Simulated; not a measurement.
# Sb2La4, PBE with spin-orbit coupling: a self-consistent calculation at fixed positions

Program: an electronic-structure code (development build), plane waves with its own PAW datasets. The cell is strained, with displaced atoms. It was generated, and needn't be a real material.

## Input

Lengths are in Å, energies in eV and positions fractional. Keys for the starting density, mixing and convergence are left out.

```yaml
crystal:
  lattice:
    - [-0.000524, 4.829843, 0.136318]
    - [4.599142, -0.000524, -0.006641]
    - [2.312291, 2.148177, -9.085255]
  atoms:
    - { symbol: Sb, position: [0.147352, 0.166587, 0.720195] }
    - { symbol: Sb, position: [0.882954, 0.90092, 0.247945] }
    - { symbol: La, position: [0.471107, 0.002022, 0.992027] }
    - { symbol: La, position: [0.017904, 0.497865, 0.990787] }
    - { symbol: La, position: [0.326379, 0.262805, 0.34091] }
    - { symbol: La, position: [0.71232, 0.677578, 0.664356] }
kpoints:
  mp_grid: { grid: [4, 4, 2], shift: [0.5, 0.0, 0.0] }
magnetization:
  noncollinear: true
  spin_orbit: true
scf:
  occupations: { method: fermi_dirac }
hamiltonian:
  pseudopotentials: { kind: paw_fr }
  xc: pbe
basis:
  ecutwfc: 420
```

## Result

- Free energy: -38000.2297 eV per cell, -6333.3716 eV per atom (its zero depends on the PAW datasets)
- Energy extrapolated to zero smearing: -38000.0985 eV per cell
- Valence electrons: 74
- k-points at the start of the run: 16
- Spin: spinor wavefunctions, with every site's spin moment under 0.01 μB

Electrons near each atom are the smooth valence density's integral over a sphere (radii in Å: Sb 1.40, La 1.40). The spheres may overlap, only waves up to 11 Å⁻¹ are summed, and the values aren't ionic charges.

| Atom | Electrons |
|---|---|
| Sb 1 | 13.23 |
| Sb 2 | 13.24 |
| La 3 | 8.37 |
| La 4 | 8.38 |
| La 5 | 8.16 |
| La 6 | 8.18 |

Long-wave Fourier components of the smooth valence density, as its integral over the cell times exp(-iG·r), in electrons:

| h k l | d, Å | Re | Im |
|---|---|---|---|
| 0 0 1 | 9.139 | 6.82 | 0.98 |
| 1 0 0 | 4.731 | 11.2 | -3.04 |
| 1 0 1 | 4.600 | 7.78 | -0.78 |
| 0 0 2 | 4.569 | -15.1 | -2.94 |
| 0 1 1 | 4.463 | 6.69 | -3.58 |
| 0 1 0 | 4.457 | 11.7 | -4.13 |
| 1 0 -1 | 3.892 | -5.73 | 0.35 |
| 1 0 2 | 3.681 | -5.76 | -4.90 |
| 0 1 2 | 3.676 | -6.13 | 1.57 |
| 0 1 -1 | 3.666 | -5.77 | 7.08 |
| 1 -1 0 | 3.329 | 18.9 | -0.88 |
| 1 1 1 | 3.329 | 18.3 | -4.41 |
| 1 -1 -1 | 3.171 | -13.8 | 1.24 |
| 1 1 0 | 3.166 | -17.2 | -0.26 |

This state isn't known to be the ground state.
